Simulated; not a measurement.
# Cs2FeF6Na, PBE: a self-consistent calculation at fixed positions

Program: an electronic-structure code (development build), plane waves with its own PAW datasets. The cell is strained, with displaced atoms. It was generated, and needn't be a real material.

## Input

Lengths are in Å, energies in eV and positions fractional. Keys for the starting density, mixing and convergence are left out.

```yaml
crystal:
  lattice:
    - [-0.008205, 4.42868, 4.353899]
    - [4.406917, -0.063216, 4.40891]
    - [4.343005, 4.419778, 0.000697]
  atoms:
    - { symbol: Cs, position: [0.256491, 0.249336, 0.244843] }
    - { symbol: Cs, position: [0.750642, 0.749867, 0.755722] }
    - { symbol: Fe, position: [0.997494, 0.001548, 0.004602], spin: 4.0 }
    - { symbol: F, position: [0.775482, 0.225423, 0.2232] }
    - { symbol: F, position: [0.218141, 0.774784, 0.223373] }
    - { symbol: F, position: [0.222371, 0.778232, 0.777395] }
    - { symbol: F, position: [0.773037, 0.222282, 0.776248] }
    - { symbol: F, position: [0.222191, 0.226601, 0.776479] }
    - { symbol: F, position: [0.777807, 0.776102, 0.226281] }
    - { symbol: Na, position: [0.506521, 0.49216, 0.500972] }
kpoints:
  mp_grid: { grid: [4, 4, 4], shift: [0.0, 0.0, 0.5] }
magnetization:
  spin_polarized: true
scf:
  occupations: { method: fermi_dirac }
hamiltonian:
  pseudopotentials: { kind: paw }
  xc: pbe
basis:
  ecutwfc: 420
```

## Result

- Free energy: -22168.0209 eV per cell, -2216.8021 eV per atom (its zero depends on the PAW datasets)
- Energy extrapolated to zero smearing: -22168.0206 eV per cell
- Valence electrons: 85
- k-points at the start of the run: 32
- Spin: collinear
- Total spin moment of the cell: about 5.0 μB

Electrons near each atom are the smooth valence density's integral over a sphere (radii in Å: Cs 1.40, Fe 1.40, F 0.96, Na 1.40). The spheres may overlap, only waves up to 11 Å⁻¹ are summed, and the values aren't ionic charges. The spin moments are the program's own, from other spheres that don't overlap.

| Atom | Electrons | Spin moment, μB |
|---|---|---|
| Cs 1 | 6.71 | 0.00 |
| Cs 2 | 6.72 | 0.00 |
| Fe 3 | 15.82 | 3.89 |
| F 4 | 6.71 | 0.12 |
| F 5 | 6.70 | 0.12 |
| F 6 | 6.70 | 0.11 |
| F 7 | 6.70 | 0.10 |
| F 8 | 6.70 | 0.11 |
| F 9 | 6.70 | 0.12 |
| Na 10 | 8.25 | 0.00 |

Long-wave Fourier components of the smooth valence density, as the integral over the cell of the density times exp(-iG·r), in electrons:

| h k l | d, Å | Re | Im |
|---|---|---|---|
| 0 1 0 | 5.156 | 12.2 | -0.54 |
| 1 0 0 | 5.071 | 12.3 | 0.61 |
| 1 1 1 | 5.060 | 12.3 | -0.27 |
| 0 0 1 | 5.057 | 12.7 | -0.34 |
| 1 0 1 | 4.455 | 23.5 | -0.67 |
| 1 1 0 | 4.380 | 23.5 | 0.86 |
| 0 1 1 | 4.378 | 23.5 | -0.11 |
| 1 -1 0 | 3.148 | 14.6 | -0.79 |
| 0 1 -1 | 3.143 | 14.5 | 0.43 |
| 1 2 1 | 3.116 | 14.5 | 0.86 |
| 2 1 1 | 3.105 | 14.6 | -1.14 |
| 1 1 2 | 3.098 | 14.4 | -1.38 |
| 1 0 -1 | 3.078 | 14.3 | 0.25 |
| 1 -1 1 | 2.703 | 2.30 | 0.50 |

This state isn't known to be the ground state.
